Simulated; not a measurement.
# SmS2Rb, a composed functional: a self-consistent calculation at fixed positions

Program: an electronic-structure code (development build), plane waves with its own PAW datasets. The cell is a known structure type with other elements put in, at an estimated volume. It was generated, and needn't be a real material.

## Input

Lengths are in Å, energies in eV and positions fractional. Keys for the starting density, mixing and convergence are left out.

```yaml
crystal:
  lattice:
    - [2.107913, 3.651011, 0.0]
    - [-2.107913, 3.651011, 0.0]
    - [-2.107913, 1.217, 7.671043]
  atoms:
    - { symbol: Sm, position: [0.5, 0.0, 0.5] }
    - { symbol: S, position: [0.2327, 0.5346, 0.6981] }
    - { symbol: S, position: [0.7673, 0.4654, 0.3019] }
    - { symbol: Rb, position: [0.0, 0.0, 0.0] }
kpoints:
  mp_grid: { grid: [5, 5, 3], shift: [0.0, 0.0, 0.0] }
magnetization:
  spin_polarized: false
scf:
  occupations: { method: fermi_dirac, width: 0.0147 }
  lower_state_search: standard
hamiltonian:
  pseudopotentials: { kind: paw }
  xc: { exchange: r2scan, correlation: pbesol }
basis:
  ecutwfc: 500
```

## Result

- Free energy: -13374.2595 eV per cell, -3343.5649 eV per atom (its zero depends on the PAW datasets)
- Energy extrapolated to zero smearing: -13374.2568 eV per cell
- Valence electrons: 37
- k-points at the start of the run: 24
- Spin: not polarised

Electrons near each atom are the smooth valence density's integral over a sphere (radii in Å: Sm 1.40, S 1.32, Rb 1.40). The spheres may overlap, only waves up to 11 Å⁻¹ are summed, and the values aren't ionic charges.

| Atom | Electrons |
|---|---|
| Sm 1 | 13.53 |
| S 2 | 5.37 |
| S 3 | 5.37 |
| Rb 4 | 7.49 |

Long-wave Fourier components of the smooth valence density, as its integral over the cell times exp(-iG·r), in electrons:

| h k l | d, Å | Re | Im |
|---|---|---|---|
| 0 0 1 | 7.671 | -9.90 | 0.00 |
| 0 0 2 | 3.836 | 9.83 | 0.00 |
| 1 1 0 | 3.606 | -4.10 | 0.00 |
| 1 0 0 | 3.606 | -4.10 | 0.00 |
| 0 1 1 | 3.606 | -4.10 | 0.00 |
| 1 0 -1 | 3.480 | 8.12 | 0.00 |
| 0 1 0 | 3.480 | 8.08 | 0.00 |
| 1 1 1 | 3.480 | 8.12 | 0.00 |
| 1 1 -1 | 3.083 | 18.3 | 0.00 |
| 0 1 2 | 3.083 | 18.3 | 0.00 |
| 1 0 1 | 3.083 | 18.3 | 0.00 |
| 1 0 -2 | 2.860 | -1.77 | 0.00 |
| 0 1 -1 | 2.860 | -1.75 | 0.00 |
| 1 1 2 | 2.860 | -1.77 | 0.00 |

This state isn't known to be the ground state.
